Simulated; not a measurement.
# EuC2O2, CAM-B3LYP: a self-consistent calculation at fixed positions

Program: an electronic-structure code (development build), plane waves with its own PAW datasets. The system is an isolated atom, molecule or cluster in a periodic box.

## Input

Lengths are in Å, energies in eV and positions fractional. Keys for the starting density, mixing and convergence are left out.

```yaml
crystal:
  lattice:
    - [17.703633, 0.0, 0.0]
    - [0.0, 17.703633, 0.0]
    - [0.0, 0.0, 17.703633]
  atoms:
    - { symbol: Eu, position: [0.5, 0.5, 0.5], spin: 7 }
    - { symbol: C, position: [0.617530609, 0.5, 0.581534571] }
    - { symbol: O, position: [0.670903348, 0.5, 0.618560869] }
    - { symbol: C, position: [0.382469391, 0.5, 0.581534571] }
    - { symbol: O, position: [0.329096652, 0.5, 0.618560869] }
kpoints:
  mp_grid: { grid: [1, 1, 1], shift: [0, 0, 0] }
magnetization:
  spin_polarized: true
scf:
  occupations: { method: cold, width: 0.0109 }
hamiltonian:
  pseudopotentials: { kind: paw }
  xc: cam_b3lyp
basis:
  ecutwfc: 420
```

## Result

- Free energy: -10427.5840 eV per cell, -2085.5168 eV per atom (its zero depends on the PAW datasets)
- Valence electrons: 37
- k-points at the start of the run: 1
- Spin: collinear
- Total spin moment of the cell: about 9.0 μB

Electrons near each atom are the smooth valence density's integral over a sphere (radii in Å: Eu 1.40, C 1.06, O 0.95). The spheres may overlap, only waves up to 11 Å⁻¹ are summed, and the values aren't ionic charges. The spin moments are the program's own, from other spheres that don't overlap.

| Atom | Electrons | Spin moment, μB |
|---|---|---|
| Eu 1 | 14.84 | 6.89 |
| C 2 | 4.72 | 0.03 |
| O 3 | 5.97 | 0.06 |
| C 4 | 4.72 | 0.03 |
| O 5 | 5.97 | 0.06 |

Long-wave Fourier components of the smooth valence density, as its integral over the cell times exp(-iG·r), in electrons:

| h k l | d, Å | Re | Im |
|---|---|---|---|
| 0 0 1 | 17.704 | -32.1 | 11.9 |
| 0 1 0 | 17.704 | -36.4 | 0.00 |
| 1 0 0 | 17.704 | -28.0 | 0.00 |
| 0 1 1 | 12.518 | 31.6 | -11.8 |
| 0 1 -1 | 12.518 | 31.6 | 11.8 |
| 1 0 1 | 12.518 | 25.3 | -6.58 |
| 1 0 -1 | 12.518 | 25.3 | 6.58 |
| 1 1 0 | 12.518 | 27.5 | 0.00 |
| 1 -1 0 | 12.518 | 27.5 | 0.00 |
| 1 1 1 | 10.221 | -24.8 | 6.52 |
| 1 1 -1 | 10.221 | -24.8 | -6.52 |
| 1 -1 1 | 10.221 | -24.8 | 6.52 |
| 1 -1 -1 | 10.221 | -24.8 | -6.52 |
| 0 0 2 | 8.852 | 20.2 | -17.9 |

This state isn't known to be the ground state.
